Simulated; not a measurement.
# Cd2N2B2, r2SCAN: a self-consistent calculation at fixed positions

Program: an electronic-structure code (development build), plane waves with its own PAW datasets. The cell is a known structure type with other elements put in, at an estimated volume. It was generated, and needn't be a real material.

## Input

Lengths are in Å, energies in eV and positions fractional. Keys for the starting density, mixing and convergence are left out.

```yaml
crystal:
  lattice:
    - [3.240662, 0.0, 0.0]
    - [0.0, 3.240662, 0.0]
    - [0.0, 0.0, 7.477077]
  atoms:
    - { symbol: Cd, position: [0.0, 0.5, 0.669] }
    - { symbol: Cd, position: [0.5, 0.0, 0.331] }
    - { symbol: "N", position: [0.0, 0.0, 0.0] }
    - { symbol: "N", position: [0.5, 0.5, 0.0] }
    - { symbol: B, position: [0.0, 0.5, 0.121] }
    - { symbol: B, position: [0.5, 0.0, 0.879] }
kpoints:
  mp_grid: { grid: [6, 6, 3], shift: [0.0, 0.0, 0.0] }
magnetization:
  spin_polarized: false
scf:
  occupations: { method: fermi_dirac, width: 0.0421 }
  lower_state_search: "off"
hamiltonian:
  pseudopotentials: { kind: paw }
  xc: r2scan
basis:
  ecutwfc: 500
```

## Result

- Free energy: -17611.9725 eV per cell, -2935.3287 eV per atom (its zero depends on the PAW datasets)
- Energy extrapolated to zero smearing: -17611.9610 eV per cell
- Valence electrons: 56
- k-points at the start of the run: 20
- Spin: not polarised

Electrons near each atom are the smooth valence density's integral over a sphere (radii in Å: Cd 1.40, N 1.02, B 1.15). The spheres may overlap, only waves up to 11 Å⁻¹ are summed, and the values aren't ionic charges.

| Atom | Electrons |
|---|---|
| Cd 1 | 18.60 |
| Cd 2 | 18.60 |
| N 3 | 4.78 |
| N 4 | 4.78 |
| B 5 | 2.70 |
| B 6 | 2.70 |

Long-wave Fourier components of the smooth valence density, as its integral over the cell times exp(-iG·r), in electrons:

| h k l | d, Å | Re | Im |
|---|---|---|---|
| 0 0 1 | 7.477 | -4.95 | 0.00 |
| 0 0 2 | 3.739 | -8.21 | 0.00 |
| 0 1 1 | 2.973 | 0.00 | -21.5 |
| 0 1 -1 | 2.973 | 0.00 | 21.5 |
| 1 0 1 | 2.973 | 0.00 | 21.5 |
| 1 0 -1 | 2.973 | 0.00 | -21.5 |
| 0 0 3 | 2.492 | 27.8 | 0.00 |
| 0 1 2 | 2.449 | 0.00 | 21.2 |
| 0 1 -2 | 2.449 | 0.00 | -21.2 |
| 1 0 2 | 2.449 | 0.00 | -21.2 |
| 1 0 -2 | 2.449 | 0.00 | 21.2 |
| 1 1 0 | 2.292 | -17.8 | 0.00 |
| 1 -1 0 | 2.292 | -17.8 | 0.00 |
| 1 1 1 | 2.191 | 14.0 | 0.00 |

This state isn't known to be the ground state.
